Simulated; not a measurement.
# As8Se8, r2SCAN: a self-consistent calculation at fixed positions

Program: an electronic-structure code (development build), plane waves with its own PAW datasets. The system is an isolated atom, molecule or cluster in a periodic box.

## Input

Lengths are in Å, energies in eV and positions fractional. Keys for the starting density, mixing and convergence are left out.

```yaml
crystal:
  lattice:
    - [14.416186, 0.0, 0.0]
    - [0.0, 15.233924, 0.0]
    - [0.0, 0.0, 16.264845]
  atoms:
    - { symbol: As, position: [0.495338775, 0.552709206, 0.608097266] }
    - { symbol: Se, position: [0.436582336, 0.471049828, 0.710871588] }
    - { symbol: As, position: [0.326380663, 0.554447141, 0.762314514] }
    - { symbol: Se, position: [0.410059266, 0.637638069, 0.747488921] }
    - { symbol: As, position: [0.483842293, 0.702530227, 0.683698912] }
    - { symbol: Se, position: [0.348111851, 0.746229679, 0.634919063] }
    - { symbol: As, position: [0.268165073, 0.620093641, 0.628455388] }
    - { symbol: Se, position: [0.347002407, 0.535095834, 0.48862473] }
    - { symbol: Se, position: [0.643576265, 0.468699136, 0.517430178] }
    - { symbol: As, position: [0.507951494, 0.449410644, 0.393457428] }
    - { symbol: Se, position: [0.565186372, 0.535127805, 0.292803301] }
    - { symbol: As, position: [0.671452847, 0.453153416, 0.237685486] }
    - { symbol: Se, position: [0.590648494, 0.365796494, 0.257915404] }
    - { symbol: As, position: [0.521271935, 0.300814404, 0.317648716] }
    - { symbol: Se, position: [0.648031298, 0.253770321, 0.368286575] }
    - { symbol: As, position: [0.731834927, 0.381783651, 0.374653708] }
kpoints:
  mp_grid: { grid: [1, 1, 1], shift: [0.0, 0.0, 0.0] }
magnetization:
  spin_polarized: false
scf:
  occupations: { method: fermi_dirac }
  lower_state_search: "off"
hamiltonian:
  pseudopotentials: { kind: paw }
  xc: r2scan
basis:
  ecutwfc: 500
```

## Result

- Free energy: -82709.3858 eV per cell, -5169.3366 eV per atom (its zero depends on the PAW datasets)
- Energy extrapolated to zero smearing: -82709.3463 eV per cell
- Valence electrons: 248
- k-points at the start of the run: 1
- Spin: not polarised

Electrons near each atom are the smooth valence density's integral over a sphere (radii in Å: As 1.40, Se 1.40). The spheres may overlap, only waves up to 11 Å⁻¹ are summed, and the values aren't ionic charges.

| Atom | Electrons |
|---|---|
| As 1 | 13.97 |
| Se 2 | 15.36 |
| As 3 | 15.57 |
| Se 4 | 17.75 |
| As 5 | 15.42 |
| Se 6 | 15.36 |
| As 7 | 14.05 |
| Se 8 | 14.64 |
| Se 9 | 14.66 |
| As 10 | 13.99 |
| Se 11 | 15.38 |
| As 12 | 15.38 |
| Se 13 | 18.07 |
| As 14 | 16.05 |
| Se 15 | 15.42 |
| As 16 | 13.96 |

Long-wave Fourier components of the smooth valence density, as its integral over the cell times exp(-iG·r), in electrons:

| h k l | d, Å | Re | Im |
|---|---|---|---|
| 0 0 1 | 16.265 | -115 | 1.27 |
| 0 1 0 | 15.234 | -169 | 2.24 |
| 1 0 0 | 14.416 | -168 | 0.12 |
| 0 1 1 | 11.119 | -16.7 | -0.11 |
| 0 1 -1 | 11.119 | 171 | 0.30 |
| 1 0 1 | 10.788 | 168 | -1.13 |
| 1 0 -1 | 10.788 | -20.3 | 0.02 |
| 1 1 0 | 10.471 | 186 | -1.57 |
| 1 -1 0 | 10.471 | 43.1 | 0.61 |
| 1 1 1 | 8.804 | -84.1 | 1.14 |
| 1 1 -1 | 8.804 | -88.5 | -1.14 |
| 1 -1 1 | 8.804 | -137 | -0.32 |
| 1 -1 -1 | 8.804 | 108 | 1.71 |
| 0 0 2 | 8.132 | -70.1 | 0.69 |

This state isn't known to be the ground state.
